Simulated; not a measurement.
# TaTl, r2SCAN: a self-consistent calculation at fixed positions

Program: an electronic-structure code (development build), plane waves with its own PAW datasets. The cell is a known structure type with other elements put in, at an estimated volume. It was generated, and needn't be a real material.

## Input

Lengths are in Å, energies in eV and positions fractional. Keys for the starting density, mixing and convergence are left out.

```yaml
crystal:
  lattice:
    - [0.0, 2.786494, 2.786494]
    - [2.786494, 0.0, 2.786494]
    - [2.786494, 2.786494, 0.0]
  atoms:
    - { symbol: Ta, position: [0.0, 0.0, 0.0] }
    - { symbol: Tl, position: [0.5, 0.5, 0.5] }
kpoints:
  mp_grid: { grid: [6, 6, 6], shift: [0.0, 0.0, 0.0] }
magnetization:
  spin_polarized: false
scf:
  occupations: { method: methfessel_paxton, width: 0.0343 }
  lower_state_search: "off"
hamiltonian:
  pseudopotentials: { kind: paw }
  xc: r2scan
basis:
  ecutwfc: 500
```

## Result

- Free energy: -21400.5706 eV per cell, -10700.2853 eV per atom (its zero depends on the PAW datasets)
- Energy extrapolated to zero smearing: -21400.5705 eV per cell
- Valence electrons: 26
- k-points at the start of the run: 16
- Spin: not polarised

Electrons near each atom are the smooth valence density's integral over a sphere (radii in Å: Ta 1.40, Tl 1.40). The spheres may overlap, only waves up to 11 Å⁻¹ are summed, and the values aren't ionic charges.

| Atom | Electrons |
|---|---|
| Ta 1 | 11.02 |
| Tl 2 | 11.79 |

Long-wave Fourier components of the smooth valence density, as its integral over the cell times exp(-iG·r), in electrons:

| h k l | d, Å | Re | Im |
|---|---|---|---|
| 0 0 1 | 3.218 | -0.45 | 0.00 |
| 0 1 0 | 3.218 | -0.45 | 0.00 |
| 1 0 0 | 3.218 | -0.45 | 0.00 |
| 1 1 1 | 3.218 | -0.45 | 0.00 |
| 0 1 1 | 2.787 | 12.2 | 0.00 |
| 1 0 1 | 2.787 | 12.2 | 0.00 |
| 1 1 0 | 2.787 | 12.2 | 0.00 |
| 0 1 -1 | 1.970 | 7.01 | 0.00 |
| 1 0 -1 | 1.970 | 7.01 | 0.00 |
| 1 1 2 | 1.970 | 7.01 | 0.00 |
| 1 2 1 | 1.970 | 7.01 | 0.00 |
| 1 -1 0 | 1.970 | 7.01 | 0.00 |
| 2 1 1 | 1.970 | 7.01 | 0.00 |
| 0 1 2 | 1.680 | -0.20 | 0.00 |

This state isn't known to be the ground state.
